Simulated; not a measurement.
# MgBr2, PBE: a self-consistent calculation at fixed positions

Program: an electronic-structure code (development build), plane waves with its own PAW datasets. The cell is a known structure type with other elements put in, then strained and with its atoms displaced. It was generated, and needn't be a real material.

## Input

Lengths are in Å, energies in eV and positions fractional. Keys for the starting density, mixing and convergence are left out.

```yaml
crystal:
  lattice:
    - [3.775897, 0.023467, 0.039557]
    - [-1.867626, 3.192998, -0.101206]
    - [0.065737, -0.156253, 6.157831]
  atoms:
    - { symbol: Mg, position: [0.950714, 0.989891, 0.994429] }
    - { symbol: Br, position: [0.297822, 0.633076, 0.283152] }
    - { symbol: Br, position: [0.666036, 0.30565, 0.776137] }
kpoints:
  mp_grid: { grid: [6, 6, 3], shift: [0.0, 0.0, 0.0] }
magnetization:
  spin_polarized: false
scf:
  occupations: { method: fermi_dirac }
  lower_state_search: "off"
hamiltonian:
  pseudopotentials: { kind: paw }
  xc: pbe
basis:
  ecutwfc: 420
```

## Result

- Free energy: -7494.2922 eV per cell, -2498.0974 eV per atom (its zero depends on the PAW datasets)
- Energy extrapolated to zero smearing: -7494.2922 eV per cell
- Valence electrons: 24
- k-points at the start of the run: 56
- Spin: not polarised

Electrons near each atom are the smooth valence density's integral over a sphere (radii in Å: Mg 1.40, Br 1.40). The spheres may overlap, only waves up to 11 Å⁻¹ are summed, and the values aren't ionic charges.

| Atom | Electrons |
|---|---|
| Mg 1 | 9.03 |
| Br 2 | 6.11 |
| Br 3 | 6.21 |

Long-wave Fourier components of the smooth valence density, as its integral over the cell times exp(-iG·r), in electrons:

| h k l | d, Å | Re | Im |
|---|---|---|---|
| 0 0 1 | 6.151 | 8.57 | 0.25 |
| 1 0 0 | 3.271 | 4.29 | 1.94 |
| 1 -1 0 | 3.233 | 3.28 | 2.08 |
| 0 1 0 | 3.201 | 3.93 | -0.20 |
| 0 0 2 | 3.075 | 1.51 | 2.72 |
| 1 -1 1 | 2.915 | 11.0 | 0.76 |
| 0 1 -1 | 2.901 | 2.67 | -1.53 |
| 1 0 -1 | 2.897 | 11.4 | 3.35 |
| 1 0 1 | 2.879 | 1.66 | 2.72 |
| 1 -1 -1 | 2.811 | 2.60 | 1.04 |
| 0 1 1 | 2.782 | 11.0 | 0.69 |
| 1 -1 2 | 2.279 | 7.33 | 1.28 |
| 0 1 -2 | 2.277 | 7.42 | 0.73 |
| 1 0 -2 | 2.249 | 6.95 | 1.91 |

This state isn't known to be the ground state.
